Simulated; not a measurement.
# S6As2Hg2, PBE: a self-consistent calculation at fixed positions

Program: an electronic-structure code (development build), plane waves with its own PAW datasets. The cell is a known structure type with other elements put in, then strained and with its atoms displaced. It was generated, and needn't be a real material.

## Input

Lengths are in Å, energies in eV and positions fractional. Keys for the starting density, mixing and convergence are left out.

```yaml
crystal:
  lattice:
    - [6.175975, 0.005039, 0.036456]
    - [-3.008711, 5.439329, -0.038925]
    - [-1.866902, -1.974704, 6.498359]
  atoms:
    - { symbol: S, position: [0.046366, 0.35997, 0.150434] }
    - { symbol: S, position: [0.951694, 0.712454, 0.822842] }
    - { symbol: S, position: [0.289389, 0.288381, 0.787796] }
    - { symbol: S, position: [0.736667, 0.776323, 0.282536] }
    - { symbol: S, position: [0.495706, 0.126199, 0.25395] }
    - { symbol: S, position: [0.478981, 0.850218, 0.668114] }
    - { symbol: As, position: [0.486947, 0.495374, 0.346548] }
    - { symbol: As, position: [0.537095, 0.534355, 0.700193] }
    - { symbol: Hg, position: [0.903928, 0.25915, 0.65917] }
    - { symbol: Hg, position: [0.142838, 0.766164, 0.346596] }
kpoints:
  mp_grid: { grid: [4, 4, 3], shift: [0.0, 0.0, 0.0] }
magnetization:
  spin_polarized: false
scf:
  occupations: { method: fermi_dirac }
  lower_state_search: "off"
hamiltonian:
  pseudopotentials: { kind: paw }
  xc: pbe
basis:
  ecutwfc: 420
```

## Result

- Free energy: -42747.5812 eV per cell, -4274.7581 eV per atom (its zero depends on the PAW datasets)
- Energy extrapolated to zero smearing: -42747.5807 eV per cell
- Valence electrons: 106
- k-points at the start of the run: 26
- Spin: not polarised

Electrons near each atom are the smooth valence density's integral over a sphere (radii in Å: S 1.32, As 1.40, Hg 1.40). The spheres may overlap, only waves up to 11 Å⁻¹ are summed, and the values aren't ionic charges.

| Atom | Electrons |
|---|---|
| S 1 | 5.26 |
| S 2 | 5.34 |
| S 3 | 5.92 |
| S 4 | 5.75 |
| S 5 | 5.22 |
| S 6 | 5.47 |
| As 7 | 14.74 |
| As 8 | 15.11 |
| Hg 9 | 18.63 |
| Hg 10 | 18.73 |

Long-wave Fourier components of the smooth valence density, as its integral over the cell times exp(-iG·r), in electrons:

| h k l | d, Å | Re | Im |
|---|---|---|---|
| 0 0 1 | 6.502 | -28.8 | 1.74 |
| 1 -1 0 | 5.315 | 4.33 | 2.71 |
| 0 1 0 | 5.202 | -22.8 | 3.77 |
| 1 0 0 | 5.029 | -2.61 | -2.18 |
| 1 0 -1 | 4.955 | 19.6 | -1.70 |
| 0 1 -1 | 4.809 | -13.2 | -0.04 |
| 1 -1 -1 | 4.305 | 18.2 | -6.44 |
| 1 -1 1 | 3.948 | -14.2 | 2.61 |
| 0 1 1 | 3.581 | 23.7 | -7.68 |
| 1 0 1 | 3.416 | -10.8 | 1.82 |
| 1 0 -2 | 3.348 | -10.1 | 3.29 |
| 0 0 2 | 3.251 | -34.7 | 3.66 |
| 0 1 -2 | 3.213 | 34.6 | 1.08 |
| 1 1 -1 | 3.140 | -39.6 | 5.48 |

This state isn't known to be the ground state.
